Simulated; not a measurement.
# Sb2Cd2Ag2Au, PBE: a self-consistent calculation at fixed positions

Program: an electronic-structure code (development build), plane waves with its own PAW datasets. The cell is a crystal's, with a point defect. It was generated, and needn't be a real material.

## Input

Lengths are in Å, energies in eV and positions fractional. Keys for the starting density, mixing and convergence are left out.

```yaml
crystal:
  lattice:
    - [-3.24059, -0.022991, 3.283642]
    - [3.223623, 0.016452, 3.266676]
    - [0.039443, 6.512954, -0.006539]
  atoms:
    - { symbol: Sb, position: [0.999286, 0.003789, 0.005178] }
    - { symbol: Sb, position: [0.498746, 0.505227, 0.504161] }
    - { symbol: Cd, position: [0.001907, 0.007479, 0.488221] }
    - { symbol: Cd, position: [0.502366, 0.503866, 0.998782] }
    - { symbol: Ag, position: [0.997933, 0.49672, 0.249411] }
    - { symbol: Ag, position: [0.501118, 0.000453, 0.751675] }
    - { symbol: Au, position: [0.932393, 0.558879, 0.69317] }
kpoints:
  mp_grid: { grid: [4, 4, 3], shift: [0.5, 0.5, 0.5] }
magnetization:
  spin_polarized: false
scf:
  occupations: { method: fermi_dirac }
  lower_state_search: "off"
hamiltonian:
  pseudopotentials: { kind: paw }
  xc: pbe
basis:
  ecutwfc: 420
```

## Result

- Free energy: -57805.6674 eV per cell, -8257.9525 eV per atom (its zero depends on the PAW datasets)
- Energy extrapolated to zero smearing: -57805.6388 eV per cell
- Valence electrons: 127
- k-points at the start of the run: 24
- Spin: not polarised

Electrons near each atom are the smooth valence density's integral over a sphere (radii in Å: Sb 1.40, Cd 1.40, Ag 1.40, Au 1.40). The spheres may overlap, only waves up to 11 Å⁻¹ are summed, and the values aren't ionic charges.

| Atom | Electrons |
|---|---|
| Sb 1 | 13.15 |
| Sb 2 | 13.38 |
| Cd 3 | 18.97 |
| Cd 4 | 18.81 |
| Ag 5 | 18.29 |
| Ag 6 | 18.27 |
| Au 7 | 18.22 |

Long-wave Fourier components of the smooth valence density, as its integral over the cell times exp(-iG·r), in electrons:

| h k l | d, Å | Re | Im |
|---|---|---|---|
| 0 0 1 | 6.513 | -5.61 | 14.6 |
| 1 0 0 | 4.613 | 13.9 | 6.61 |
| 0 1 0 | 4.589 | -14.2 | 4.86 |
| 1 0 -1 | 3.782 | -8.91 | 17.6 |
| 0 1 1 | 3.764 | -10.1 | 13.8 |
| 1 0 1 | 3.747 | -19.4 | -20.4 |
| 0 1 -1 | 3.739 | -0.07 | -16.2 |
| 1 1 0 | 3.275 | 8.04 | -2.83 |
| 0 0 2 | 3.256 | 10.9 | -6.86 |
| 1 -1 0 | 3.232 | 11.7 | -7.49 |
| 1 1 -1 | 2.928 | 3.86 | 12.2 |
| 1 1 1 | 2.924 | 3.87 | -11.1 |
| 1 -1 -1 | 2.909 | -5.07 | 10.8 |
| 1 -1 1 | 2.881 | 10.3 | -5.91 |

This state isn't known to be the ground state.
